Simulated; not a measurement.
# FeSnAg2S4, revPBE: a self-consistent calculation at fixed positions

Program: an electronic-structure code (development build), plane waves with its own PAW datasets. The cell is strained, with displaced atoms. It was generated, and needn't be a real material.

## Input

Lengths are in Å, energies in eV and positions fractional. Keys for the starting density, mixing and convergence are left out.

```yaml
crystal:
  lattice:
    - [0.010568, 5.774846, 0.007235]
    - [5.836493, 0.010568, 0.004275]
    - [2.919449, 2.8858, -5.554016]
  atoms:
    - { symbol: Fe, position: [0.971654, 0.00124, 0.012565] }
    - { symbol: Sn, position: [0.478692, 0.489444, 0.993093] }
    - { symbol: Ag, position: [0.241782, 0.747186, 0.497707] }
    - { symbol: Ag, position: [0.761786, 0.260428, 0.489636] }
    - { symbol: S, position: [0.346317, 0.385412, 0.732693] }
    - { symbol: S, position: [0.629705, 0.116436, 0.258029] }
    - { symbol: S, position: [0.880954, 0.859132, 0.744386] }
    - { symbol: S, position: [0.130433, 0.612324, 0.249732] }
kpoints:
  mp_grid: { grid: [4, 4, 3], shift: [0.5, 0.0, 0.0] }
magnetization:
  spin_polarized: false
scf:
  occupations: { method: fermi_dirac, width: 0.0329 }
  lower_state_search: "off"
hamiltonian:
  pseudopotentials: { kind: paw }
  xc: revpbe
basis:
  ecutwfc: 420
```

## Result

- Free energy: -29324.2853 eV per cell, -3665.5357 eV per atom (its zero depends on the PAW datasets)
- Energy extrapolated to zero smearing: -29324.2656 eV per cell
- Valence electrons: 92
- k-points at the start of the run: 24
- Spin: not polarised

Electrons near each atom are the smooth valence density's integral over a sphere (radii in Å: Fe 1.40, Sn 1.40, Ag 1.40, S 1.32). The spheres may overlap, only waves up to 11 Å⁻¹ are summed, and the values aren't ionic charges.

| Atom | Electrons |
|---|---|
| Fe 1 | 15.21 |
| Sn 2 | 12.22 |
| Ag 3 | 18.27 |
| Ag 4 | 18.13 |
| S 5 | 5.37 |
| S 6 | 5.36 |
| S 7 | 5.33 |
| S 8 | 5.42 |

Long-wave Fourier components of the smooth valence density, as its integral over the cell times exp(-iG·r), in electrons:

| h k l | d, Å | Re | Im |
|---|---|---|---|
| 0 0 1 | 5.560 | -8.44 | -1.96 |
| 0 1 0 | 5.171 | 0.91 | -0.40 |
| 0 1 1 | 5.165 | 2.87 | -2.48 |
| 1 0 0 | 5.130 | 5.55 | 0.34 |
| 1 0 1 | 5.120 | 2.68 | 0.29 |
| 1 1 1 | 4.112 | -7.22 | 2.30 |
| 1 -1 0 | 4.098 | -7.42 | 3.92 |
| 1 1 0 | 3.311 | 46.4 | 15.0 |
| 1 1 2 | 3.302 | 48.5 | -8.21 |
| 1 -1 -1 | 3.300 | 46.5 | -9.46 |
| 1 -1 1 | 3.297 | 47.4 | 15.6 |
| 0 1 -1 | 3.131 | 5.43 | 1.00 |
| 0 1 2 | 3.127 | 3.81 | -2.99 |
| 1 0 -1 | 3.123 | 0.52 | 1.92 |

This state isn't known to be the ground state.
